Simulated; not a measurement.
# Si2Eu, a composed functional +U: a self-consistent calculation at fixed positions

Program: an electronic-structure code (development build), plane waves with its own PAW datasets. The cell is a known structure type with other elements put in, at an estimated volume. It was generated, and needn't be a real material.

## Input

Lengths are in Å, energies in eV and positions fractional. Keys for the starting density, mixing and convergence are left out.

```yaml
crystal:
  lattice:
    - [3.948153, 0.0, 0.0]
    - [-1.974077, 3.419203, 0.0]
    - [0.0, 0.0, 4.245547]
  atoms:
    - { symbol: Si, position: [0.3333, 0.6667, 0.5] }
    - { symbol: Si, position: [0.6666, 0.3333, 0.5] }
    - { symbol: Eu, position: [0.0, 0.0, 0.0] }
kpoints:
  mp_grid: { grid: [5, 5, 4], shift: [0.0, 0.0, 0.0] }
magnetization:
  spin_polarized: false
scf:
  occupations: { method: fermi_dirac }
hamiltonian:
  pseudopotentials: { kind: paw }
  xc: { exchange: { pbe: 0.31, slater: 0.69 }, correlation: pbe }
  hubbard:
    projectors: all-electron-ortho-atomic
    sites: [{ species: Eu, l: f, u_eff: 6.63 }]
basis:
  ecutwfc: 420
```

## Result

- Free energy: -9785.6587 eV per cell, -3261.8862 eV per atom (its zero depends on the PAW datasets)
- Energy extrapolated to zero smearing: -9785.6296 eV per cell
- Valence electrons: 25
- k-points at the start of the run: 51 (the crystal's symmetry wasn't imposed)
- Spin: not polarised

Electrons near each atom are the smooth valence density's integral over a sphere (radii in Å: Si 1.40, Eu 1.40). The spheres may overlap, only waves up to 11 Å⁻¹ are summed, and the values aren't ionic charges.

| Atom | Electrons |
|---|---|
| Si 1 | 3.71 |
| Si 2 | 3.71 |
| Eu 3 | 14.72 |

Eigenvalues of the Hubbard occupation matrices (for one spin):

- Eu 3 4f: 0.01 0.02 0.03 0.03 1.00 1.00 1.00

Long-wave Fourier components of the smooth valence density, as its integral over the cell times exp(-iG·r), in electrons:

| h k l | d, Å | Re | Im |
|---|---|---|---|
| 0 0 1 | 4.245 | 8.04 | 0.00 |
| 0 1 0 | 3.419 | 9.11 | 0.00 |
| 1 -1 0 | 3.419 | 9.11 | 0.00 |
| 1 0 0 | 3.419 | 9.11 | 0.00 |
| 0 1 1 | 2.663 | 9.08 | 0.00 |
| 0 1 -1 | 2.663 | 9.08 | 0.00 |
| 1 -1 1 | 2.663 | 9.08 | 0.00 |
| 1 -1 -1 | 2.663 | 9.08 | 0.00 |
| 1 0 1 | 2.663 | 9.08 | 0.00 |
| 1 0 -1 | 2.663 | 9.08 | 0.00 |
| 0 0 2 | 2.123 | 6.57 | 0.00 |
| 1 -2 0 | 1.974 | 5.63 | 0.00 |
| 1 1 0 | 1.974 | 5.63 | 0.00 |
| 2 -1 0 | 1.974 | 5.63 | 0.00 |

This state isn't known to be the ground state.
